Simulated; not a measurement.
# Ni2Pr2, a composed functional: a self-consistent calculation at fixed positions

Program: an electronic-structure code (development build), plane waves with its own PAW datasets. The cell matches entry 1534001 of the Crystallography Open Database, at 1.009 times its volume per atom.

## Input

Lengths are in Å, energies in eV and positions fractional. Keys for the starting density, mixing and convergence are left out.

```yaml
crystal:
  lattice:
    - [1.92110688, 5.28734431, 0.0]
    - [1.92110688, -5.28734431, 0.0]
    - [0.0, 0.0, -4.38213171]
  atoms:
    - { symbol: Ni, position: [0.0724, 0.9276, 0.25] }
    - { symbol: Ni, position: [0.9276, 0.0724, 0.75] }
    - { symbol: Pr, position: [0.36178, 0.63822, 0.25] }
    - { symbol: Pr, position: [0.63822, 0.36178, 0.75] }
kpoints:
  mp_grid: { grid: [5, 5, 4], shift: [0.5, 0.5, 0.0] }
magnetization:
  spin_polarized: false
scf:
  occupations: { method: cold, width: 0.0788 }
  lower_state_search: "off"
hamiltonian:
  pseudopotentials: { kind: paw }
  xc:
    exchange: { pbe: { weight: 1.0, kappa: 0.487, mu: 0.2124 } }
    correlation: pbesol
basis:
  ecutwfc: 420
```

## Result

- Free energy: -25527.0978 eV per cell, -6381.7745 eV per atom (its zero depends on the PAW datasets)
- Energy extrapolated to zero smearing: -25527.0918 eV per cell
- Valence electrons: 62
- k-points at the start of the run: 27
- Spin: not polarised

Electrons near each atom are the smooth valence density's integral over a sphere (radii in Å: Ni 1.38, Pr 1.40). The spheres may overlap, only waves up to 11 Å⁻¹ are summed, and the values aren't ionic charges.

| Atom | Electrons |
|---|---|
| Ni 1 | 17.58 |
| Ni 2 | 17.58 |
| Pr 3 | 10.43 |
| Pr 4 | 10.43 |

Long-wave Fourier components of the smooth valence density, as its integral over the cell times exp(-iG·r), in electrons:

| h k l | d, Å | Re | Im |
|---|---|---|---|
| 1 -1 0 | 5.287 | 16.9 | 0.00 |
| 0 1 0 | 3.611 | 17.4 | 0.00 |
| 1 0 0 | 3.611 | 17.4 | 0.00 |
| 1 -1 1 | 3.374 | -9.89 | 0.00 |
| 1 -1 -1 | 3.374 | 9.89 | 0.00 |
| 0 1 1 | 2.787 | 19.1 | 0.00 |
| 0 1 -1 | 2.787 | -19.1 | 0.00 |
| 1 0 1 | 2.787 | -19.1 | 0.00 |
| 1 0 -1 | 2.787 | 19.1 | 0.00 |
| 2 -2 0 | 2.644 | -15.0 | 0.00 |
| 1 -2 0 | 2.597 | 12.7 | 0.00 |
| 2 -1 0 | 2.597 | 12.7 | 0.00 |
| 2 -2 1 | 2.264 | -24.4 | 0.00 |
| 2 -2 -1 | 2.264 | 24.4 | 0.00 |

This state isn't known to be the ground state.
